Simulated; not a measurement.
# Au2Sn2Ca2, r2SCAN: a self-consistent calculation at fixed positions

Program: an electronic-structure code (development build), plane waves with its own PAW datasets. The cell is disordered. It was generated, and needn't be a real material.

## Input

Lengths are in Å, energies in eV and positions fractional. Keys for the starting density, mixing and convergence are left out.

```yaml
crystal:
  lattice:
    - [5.056589, 0.722285, 0.694146]
    - [-0.72748, 4.802907, -0.038498]
    - [0.064505, 1.373436, 5.221157]
  atoms:
    - { symbol: Au, position: [0.432518, 0.128492, 0.241112] }
    - { symbol: Au, position: [0.366027, 0.636343, 0.932447] }
    - { symbol: Sn, position: [0.050296, 0.988078, 0.729324] }
    - { symbol: Sn, position: [0.7055, 0.769422, 0.490728] }
    - { symbol: Ca, position: [0.191908, 0.56661, 0.454309] }
    - { symbol: Ca, position: [0.567215, 0.203801, 0.712922] }
kpoints:
  mp_grid: { grid: [4, 4, 4], shift: [0.5, 0.5, 0.5] }
magnetization:
  spin_polarized: false
scf:
  occupations: { method: fermi_dirac }
  lower_state_search: "off"
hamiltonian:
  pseudopotentials: { kind: paw }
  xc: r2scan
basis:
  ecutwfc: 500
```

## Result

- Free energy: -42045.4804 eV per cell, -7007.5801 eV per atom (its zero depends on the PAW datasets)
- Energy extrapolated to zero smearing: -42045.4344 eV per cell
- Valence electrons: 86
- k-points at the start of the run: 32
- Spin: not polarised

Electrons near each atom are the smooth valence density's integral over a sphere (radii in Å: Au 1.40, Sn 1.40, Ca 1.40). The spheres may overlap, only waves up to 11 Å⁻¹ are summed, and the values aren't ionic charges.

| Atom | Electrons |
|---|---|
| Au 1 | 18.10 |
| Au 2 | 18.16 |
| Sn 3 | 12.61 |
| Sn 4 | 12.74 |
| Ca 5 | 8.88 |
| Ca 6 | 8.98 |

Long-wave Fourier components of the smooth valence density, as its integral over the cell times exp(-iG·r), in electrons:

| h k l | d, Å | Re | Im |
|---|---|---|---|
| 0 0 1 | 5.148 | -6.70 | 6.65 |
| 1 0 0 | 5.065 | -21.8 | -15.1 |
| 0 1 0 | 4.706 | 8.02 | 7.95 |
| 0 1 1 | 4.002 | -12.7 | -2.13 |
| 1 0 1 | 4.000 | -11.1 | -1.87 |
| 1 -1 0 | 3.546 | 2.36 | 0.42 |
| 1 1 0 | 3.357 | 1.89 | 13.2 |
| 1 0 -1 | 3.316 | -5.68 | -22.8 |
| 1 1 1 | 3.300 | 20.7 | 21.2 |
| 0 1 -1 | 3.111 | 2.35 | -1.41 |
| 1 -1 -1 | 3.001 | 1.90 | -3.47 |
| 1 -1 1 | 2.846 | -12.1 | 11.6 |
| 0 0 2 | 2.574 | -3.43 | 5.86 |
| 0 1 2 | 2.538 | -32.1 | 13.9 |

This state isn't known to be the ground state.
